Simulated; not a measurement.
# W2Mn2O8, PBE: a self-consistent calculation at fixed positions

Program: an electronic-structure code (development build), plane waves with its own PAW datasets. The cell is a crystal's, with a point defect. It was generated, and needn't be a real material.

## Input

Lengths are in Å, energies in eV and positions fractional. Keys for the starting density, mixing and convergence are left out.

```yaml
crystal:
  lattice:
    - [4.777028, -0.022451, 0.048021]
    - [-0.026791, 5.822345, 0.03569]
    - [-0.048681, 0.031413, 5.061864]
  atoms:
    - { symbol: W, position: [0.496901, 0.682092, 0.247269] }
    - { symbol: Mn, position: [0.500433, 0.314017, 0.749507] }
    - { symbol: Mn, position: [0.999489, 0.17682, 0.253675] }
    - { symbol: W, position: [0.000937, 0.817643, 0.750253] }
    - { symbol: O, position: [0.213145, 0.103594, 0.944363] }
    - { symbol: O, position: [0.791141, 0.101748, 0.557849] }
    - { symbol: O, position: [0.793365, 0.894457, 0.05725] }
    - { symbol: O, position: [0.21888, 0.897075, 0.438923] }
    - { symbol: O, position: [0.249725, 0.378459, 0.38776] }
    - { symbol: O, position: [0.751465, 0.37231, 0.105731] }
    - { symbol: O, position: [0.74068, 0.625151, 0.613301] }
    - { symbol: O, position: [0.246376, 0.626343, 0.888411] }
kpoints:
  mp_grid: { grid: [4, 3, 4], shift: [0.0, 0.0, 0.0] }
magnetization:
  spin_polarized: false
scf:
  occupations: { method: fermi_dirac, width: 0.0503 }
  lower_state_search: "off"
hamiltonian:
  pseudopotentials: { kind: paw }
  xc: pbe
basis:
  ecutwfc: 420
```

## Result

- Free energy: -33102.9192 eV per cell, -2758.5766 eV per atom (its zero depends on the PAW datasets)
- Energy extrapolated to zero smearing: -33102.8583 eV per cell
- Valence electrons: 106
- k-points at the start of the run: 26
- Spin: not polarised

Electrons near each atom are the smooth valence density's integral over a sphere (radii in Å: W 1.40, Mn 1.40, O 0.95). The spheres may overlap, only waves up to 11 Å⁻¹ are summed, and the values aren't ionic charges.

| Atom | Electrons |
|---|---|
| W 1 | 12.10 |
| Mn 2 | 14.18 |
| Mn 3 | 15.71 |
| W 4 | 13.60 |
| O 5 | 5.63 |
| O 6 | 5.64 |
| O 7 | 5.74 |
| O 8 | 5.73 |
| O 9 | 5.60 |
| O 10 | 5.59 |
| O 11 | 5.76 |
| O 12 | 5.80 |

Long-wave Fourier components of the smooth valence density, as its integral over the cell times exp(-iG·r), in electrons:

| h k l | d, Å | Re | Im |
|---|---|---|---|
| 0 1 0 | 5.822 | 2.68 | -3.52 |
| 0 0 1 | 5.062 | 0.12 | 0.00 |
| 1 0 0 | 4.777 | 4.93 | -0.32 |
| 0 1 1 | 3.844 | -4.59 | -2.12 |
| 0 1 -1 | 3.797 | 4.23 | 2.72 |
| 1 -1 0 | 3.710 | 20.1 | -0.03 |
| 1 1 0 | 3.676 | 20.7 | 0.12 |
| 1 0 1 | 3.475 | -0.28 | -5.77 |
| 1 0 -1 | 3.473 | 0.70 | 5.93 |
| 1 -1 -1 | 3.003 | -30.8 | -0.43 |
| 1 1 1 | 2.986 | -30.6 | -0.27 |
| 1 -1 1 | 2.982 | 30.6 | -1.07 |
| 1 1 -1 | 2.963 | 29.9 | 0.86 |
| 0 2 0 | 2.911 | -17.7 | -0.74 |

This state isn't known to be the ground state.
